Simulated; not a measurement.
# PrO3Ba, PBE +U with spin-orbit coupling: a self-consistent calculation at fixed positions

Program: an electronic-structure code (development build), plane waves with its own PAW datasets. The cell is a known structure type with other elements put in, at an estimated volume. It was generated, and needn't be a real material.

## Input

Lengths are in Å, energies in eV and positions fractional. Keys for the starting density, mixing and convergence are left out.

```yaml
crystal:
  lattice:
    - [4.55701848, 0.0, 0.0]
    - [0.0, 4.55701848, 0.0]
    - [0.0, 0.0, 4.55701848]
  atoms:
    - { symbol: Pr, position: [0.0, 0.0, 0.0] }
    - { symbol: O, position: [0.5, 0.0, 0.0] }
    - { symbol: O, position: [0.0, 0.5, 0.0] }
    - { symbol: O, position: [0.0, 0.0, 0.5] }
    - { symbol: Ba, position: [0.5, 0.5, 0.5] }
kpoints:
  mp_grid: { grid: [4, 4, 4], shift: [0.5, 0.5, 0.5] }
magnetization:
  noncollinear: true
  spin_orbit: true
scf:
  occupations: { method: gaussian, width: 0.0269 }
hamiltonian:
  pseudopotentials: { kind: paw_fr }
  xc: pbe
  hubbard:
    projectors: all-electron-ortho-atomic
    sites: [{ species: Pr, l: f, u_eff: 2.58 }]
basis:
  ecutwfc: 420
```

## Result

- Free energy: -14603.0853 eV per cell, -2920.6171 eV per atom (its zero depends on the PAW datasets)
- Energy extrapolated to zero smearing: -14603.0838 eV per cell
- Valence electrons: 41
- k-points at the start of the run: 32 (the crystal's symmetry wasn't imposed)
- Spin: spinor wavefunctions, with every site's spin moment under 0.01 μB

Electrons near each atom are the smooth valence density's integral over a sphere (radii in Å: Pr 1.40, O 0.95, Ba 1.40). The spheres may overlap, only waves up to 11 Å⁻¹ are summed, and the values aren't ionic charges.

| Atom | Electrons |
|---|---|
| Pr 1 | 10.55 |
| O 2 | 5.60 |
| O 3 | 5.60 |
| O 4 | 5.60 |
| Ba 5 | 7.28 |

Eigenvalues of the Hubbard occupation matrices (spin and orbital together):

- Pr 1 4f: 0.02 0.02 0.04 0.04 0.04 0.04 0.10 0.10 0.11 0.11 0.14 0.14 0.59 0.59

Long-wave Fourier components of the smooth valence density, as the integral over the cell of the density times exp(-iG·r), in electrons:

| h k l | d, Å | Re | Im |
|---|---|---|---|
| 0 0 1 | 4.557 | 8.15 | 0.00 |
| 0 1 0 | 4.557 | 8.13 | 0.00 |
| 1 0 0 | 4.557 | 8.15 | 0.00 |
| 0 1 1 | 3.222 | 5.18 | 0.00 |
| 0 1 -1 | 3.222 | 5.18 | 0.00 |
| 1 0 1 | 3.222 | 5.18 | 0.00 |
| 1 0 -1 | 3.222 | 5.18 | 0.00 |
| 1 1 0 | 3.222 | 5.18 | 0.00 |
| 1 -1 0 | 3.222 | 5.18 | 0.00 |
| 1 1 1 | 2.631 | -10.5 | 0.00 |
| 1 1 -1 | 2.631 | -10.5 | 0.00 |
| 1 -1 1 | 2.631 | -10.5 | 0.00 |
| 1 -1 -1 | 2.631 | -10.5 | 0.00 |
| 0 0 2 | 2.279 | 15.7 | 0.00 |

A later search on this cell and these settings reached a state 188 meV per atom lower, so the state above isn't the ground state. An open f shell has many self-consistent states, and a run often ends in a higher one.
